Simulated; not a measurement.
# Ti4Zr6Ga6, a composed functional: a self-consistent calculation at fixed positions

Program: an electronic-structure code (development build), plane waves with its own PAW datasets. The cell is strained, with displaced atoms. It was generated, and needn't be a real material.

## Input

Lengths are in Å, energies in eV and positions fractional. Keys for the starting density, mixing and convergence are left out.

```yaml
crystal:
  lattice:
    - [8.010789, -0.037247, 0.055094]
    - [-4.037651, 6.872795, 0.000668]
    - [0.038318, 0.022659, 5.445541]
  atoms:
    - { symbol: Ti, position: [0.32823, 0.664899, 0.000416] }
    - { symbol: Ti, position: [0.668895, 0.357272, 0.503826] }
    - { symbol: Ti, position: [0.689388, 0.329933, 0.997553] }
    - { symbol: Ti, position: [0.339491, 0.650535, 0.493223] }
    - { symbol: Zr, position: [0.252087, 0.001194, 0.2604] }
    - { symbol: Zr, position: [0.258194, 0.259757, 0.758014] }
    - { symbol: Zr, position: [0.004927, 0.250972, 0.239544] }
    - { symbol: Zr, position: [0.780123, 0.016394, 0.769582] }
    - { symbol: Zr, position: [0.775446, 0.773561, 0.252283] }
    - { symbol: Zr, position: [0.003717, 0.764844, 0.75693] }
    - { symbol: Ga, position: [0.595214, 0.004859, 0.235072] }
    - { symbol: Ga, position: [0.625229, 0.629338, 0.765918] }
    - { symbol: Ga, position: [0.001334, 0.596679, 0.26673] }
    - { symbol: Ga, position: [0.383462, 0.009716, 0.757412] }
    - { symbol: Ga, position: [0.378667, 0.374371, 0.247951] }
    - { symbol: Ga, position: [0.979449, 0.374641, 0.742915] }
kpoints:
  mp_grid: { grid: [3, 3, 4], shift: [0.0, 0.0, 0.5] }
magnetization:
  spin_polarized: false
scf:
  occupations: { method: methfessel_paxton, width: 0.2908 }
  lower_state_search: "off"
hamiltonian:
  pseudopotentials: { kind: paw }
  xc:
    exchange: { pbe: { weight: 1.0, kappa: 0.85, mu: 0.1168 } }
    correlation: pbe
basis:
  ecutwfc: 420
```

## Result

- Free energy: -56987.7666 eV per cell, -3561.7354 eV per atom (its zero depends on the PAW datasets)
- Energy extrapolated to zero smearing: -56987.7631 eV per cell
- Valence electrons: 198
- k-points at the start of the run: 18
- Spin: not polarised

Electrons near each atom are the smooth valence density's integral over a sphere (radii in Å: Ti 1.40, Zr 1.40, Ga 1.40). The spheres may overlap, only waves up to 11 Å⁻¹ are summed, and the values aren't ionic charges.

| Atom | Electrons |
|---|---|
| Ti 1 | 10.79 |
| Ti 2 | 10.83 |
| Ti 3 | 10.92 |
| Ti 4 | 10.78 |
| Zr 5 | 10.02 |
| Zr 6 | 10.01 |
| Zr 7 | 10.05 |
| Zr 8 | 10.09 |
| Zr 9 | 9.94 |
| Zr 10 | 10.04 |
| Ga 11 | 12.30 |
| Ga 12 | 12.36 |
| Ga 13 | 12.37 |
| Ga 14 | 12.33 |
| Ga 15 | 12.40 |
| Ga 16 | 12.46 |

Long-wave Fourier components of the smooth valence density, as its integral over the cell times exp(-iG·r), in electrons:

| h k l | d, Å | Re | Im |
|---|---|---|---|
| 1 -1 0 | 6.944 | -12.0 | -0.68 |
| 1 0 0 | 6.888 | -8.61 | 0.32 |
| 0 1 0 | 6.854 | -12.4 | -3.72 |
| 0 0 1 | 5.445 | 3.14 | -0.07 |
| 1 0 1 | 4.306 | -4.93 | 3.04 |
| 1 -1 1 | 4.301 | -1.11 | 5.97 |
| 0 1 1 | 4.281 | 4.37 | -0.44 |
| 1 -1 -1 | 4.269 | -2.76 | 0.15 |
| 0 1 -1 | 4.246 | 4.39 | -1.41 |
| 1 0 -1 | 4.238 | 2.94 | 0.98 |
| 2 -1 0 | 4.005 | -7.23 | -0.06 |
| 1 -2 0 | 3.985 | -5.52 | -5.55 |
| 1 1 0 | 3.953 | -8.94 | -1.35 |
| 2 -2 0 | 3.472 | -1.08 | 1.97 |

This state isn't known to be the ground state.
